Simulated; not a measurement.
# Tm2Ga6, PBE: a self-consistent calculation at fixed positions

Program: an electronic-structure code (development build), plane waves with its own PAW datasets. The cell is strained, with displaced atoms. It was generated, and needn't be a real material.

## Input

Lengths are in Å, energies in eV and positions fractional. Keys for the starting density, mixing and convergence are left out.

```yaml
crystal:
  lattice:
    - [8.352362, 0.049505, 0.201414]
    - [0.024753, 4.155938, -0.089528]
    - [0.100707, -0.089528, 4.034836]
  atoms:
    - { symbol: Tm, position: [0.995807, 0.01103, 0.000879] }
    - { symbol: Tm, position: [0.514335, 0.013256, 0.000958] }
    - { symbol: Ga, position: [0.995282, 0.55409, 0.522442] }
    - { symbol: Ga, position: [0.504098, 0.457711, 0.424461] }
    - { symbol: Ga, position: [0.254866, 0.983068, 0.473108] }
    - { symbol: Ga, position: [0.745657, 0.913966, 0.47963] }
    - { symbol: Ga, position: [0.252707, 0.478579, 0.988051] }
    - { symbol: Ga, position: [0.737946, 0.482935, 0.999521] }
kpoints:
  mp_grid: { grid: [2, 4, 5], shift: [0.0, 0.0, 0.0] }
magnetization:
  spin_polarized: false
scf:
  occupations: { method: fermi_dirac }
  lower_state_search: "off"
hamiltonian:
  pseudopotentials: { kind: paw }
  xc: pbe
basis:
  ecutwfc: 420
```

## Result

- Free energy: -48523.1494 eV per cell, -6065.3937 eV per atom (its zero depends on the PAW datasets)
- Energy extrapolated to zero smearing: -48522.8234 eV per cell
- Valence electrons: 124
- k-points at the start of the run: 22
- Spin: not polarised

Electrons near each atom are the smooth valence density's integral over a sphere (radii in Å: Tm 1.40, Ga 1.40). The spheres may overlap, only waves up to 11 Å⁻¹ are summed, and the values aren't ionic charges.

| Atom | Electrons |
|---|---|
| Tm 1 | 21.09 |
| Tm 2 | 21.22 |
| Ga 3 | 12.13 |
| Ga 4 | 12.23 |
| Ga 5 | 12.01 |
| Ga 6 | 12.21 |
| Ga 7 | 12.01 |
| Ga 8 | 12.23 |

Long-wave Fourier components of the smooth valence density, as its integral over the cell times exp(-iG·r), in electrons:

| h k l | d, Å | Re | Im |
|---|---|---|---|
| 1 0 0 | 8.344 | -1.77 | 3.18 |
| 2 0 0 | 4.172 | 15.7 | -3.45 |
| 0 1 0 | 4.153 | 15.3 | 1.89 |
| 0 0 1 | 4.028 | 17.1 | -5.80 |
| 1 1 0 | 3.738 | -3.59 | 6.38 |
| 1 0 1 | 3.700 | -0.93 | 7.62 |
| 1 -1 0 | 3.698 | 4.92 | -6.08 |
| 1 0 -1 | 3.559 | -1.71 | -4.59 |
| 2 0 1 | 2.972 | 13.7 | -4.33 |
| 2 1 0 | 2.963 | 14.4 | -6.01 |
| 0 1 -1 | 2.957 | 13.6 | -10.4 |
| 2 -1 0 | 2.924 | 15.1 | 4.28 |
| 0 1 1 | 2.830 | 11.8 | -11.3 |
| 2 0 -1 | 2.829 | 13.7 | -2.06 |

This state isn't known to be the ground state.
